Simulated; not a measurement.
# P8Si4, r2SCAN: a self-consistent calculation at fixed positions

Program: an electronic-structure code (development build), plane waves with its own PAW datasets. The cell is disordered. It was generated, and needn't be a real material.

## Input

Lengths are in Å, energies in eV and positions fractional. Keys for the starting density, mixing and convergence are left out.

```yaml
crystal:
  lattice:
    - [5.66568, 0.347788, -0.527904]
    - [0.248288, 6.023256, -0.925401]
    - [0.708665, -0.459353, 5.495799]
  atoms:
    - { symbol: P, position: [0.520108, 0.642579, 0.113898] }
    - { symbol: P, position: [0.576726, 0.445271, 0.444273] }
    - { symbol: P, position: [0.91974, 0.631559, 0.526451] }
    - { symbol: P, position: [0.144268, 0.834595, 0.294921] }
    - { symbol: P, position: [0.886533, 0.255848, 0.652038] }
    - { symbol: P, position: [0.310054, 0.175555, 0.50591] }
    - { symbol: P, position: [0.717559, 0.985657, 0.307122] }
    - { symbol: P, position: [0.914556, 0.611846, 0.973664] }
    - { symbol: Si, position: [0.434038, 0.230483, 0.057645] }
    - { symbol: Si, position: [0.004863, 0.035842, 0.970245] }
    - { symbol: Si, position: [0.559657, 0.9006, 0.699543] }
    - { symbol: Si, position: [0.275325, 0.634052, 0.761158] }
kpoints:
  mp_grid: { grid: [3, 3, 4], shift: [0.0, 0.0, 0.0] }
magnetization:
  spin_polarized: false
scf:
  occupations: { method: fermi_dirac }
  lower_state_search: "off"
hamiltonian:
  pseudopotentials: { kind: paw }
  xc: r2scan
total_charge: 1
basis:
  ecutwfc: 500
```

## Result

- Free energy: -8630.6833 eV per cell, -719.2236 eV per atom (its zero depends on the PAW datasets)
- Energy extrapolated to zero smearing: -8630.5936 eV per cell
- Valence electrons: 55
- k-points at the start of the run: 19
- Spin: not polarised

Electrons near each atom are the smooth valence density's integral over a sphere (radii in Å: P 1.39, Si 1.40). The spheres may overlap, only waves up to 11 Å⁻¹ are summed, and the values aren't ionic charges.

| Atom | Electrons |
|---|---|
| P 1 | 4.71 |
| P 2 | 4.77 |
| P 3 | 4.65 |
| P 4 | 4.65 |
| P 5 | 4.51 |
| P 6 | 4.54 |
| P 7 | 4.63 |
| P 8 | 4.66 |
| Si 9 | 3.09 |
| Si 10 | 3.10 |
| Si 11 | 3.29 |
| Si 12 | 3.50 |

Long-wave Fourier components of the smooth valence density, as its integral over the cell times exp(-iG·r), in electrons:

| h k l | d, Å | Re | Im |
|---|---|---|---|
| 0 1 0 | 5.894 | -0.61 | 3.69 |
| 1 0 0 | 5.654 | -0.30 | 2.62 |
| 0 0 1 | 5.407 | -4.14 | -1.41 |
| 0 1 -1 | 4.542 | -2.56 | 5.91 |
| 1 1 0 | 4.361 | 0.40 | 1.03 |
| 1 0 1 | 4.026 | 0.72 | 2.12 |
| 1 -1 0 | 3.847 | 1.00 | -3.49 |
| 1 0 -1 | 3.799 | 0.25 | -3.50 |
| 1 1 -1 | 3.626 | -1.37 | 2.32 |
| 0 1 1 | 3.592 | 1.82 | 0.99 |
| 1 -1 1 | 3.462 | -1.62 | -1.55 |
| 1 1 1 | 3.202 | 2.76 | -2.21 |
| 0 2 0 | 2.947 | -0.55 | -4.02 |
| 1 -1 -1 | 2.886 | 2.43 | 3.91 |

This state isn't known to be the ground state.
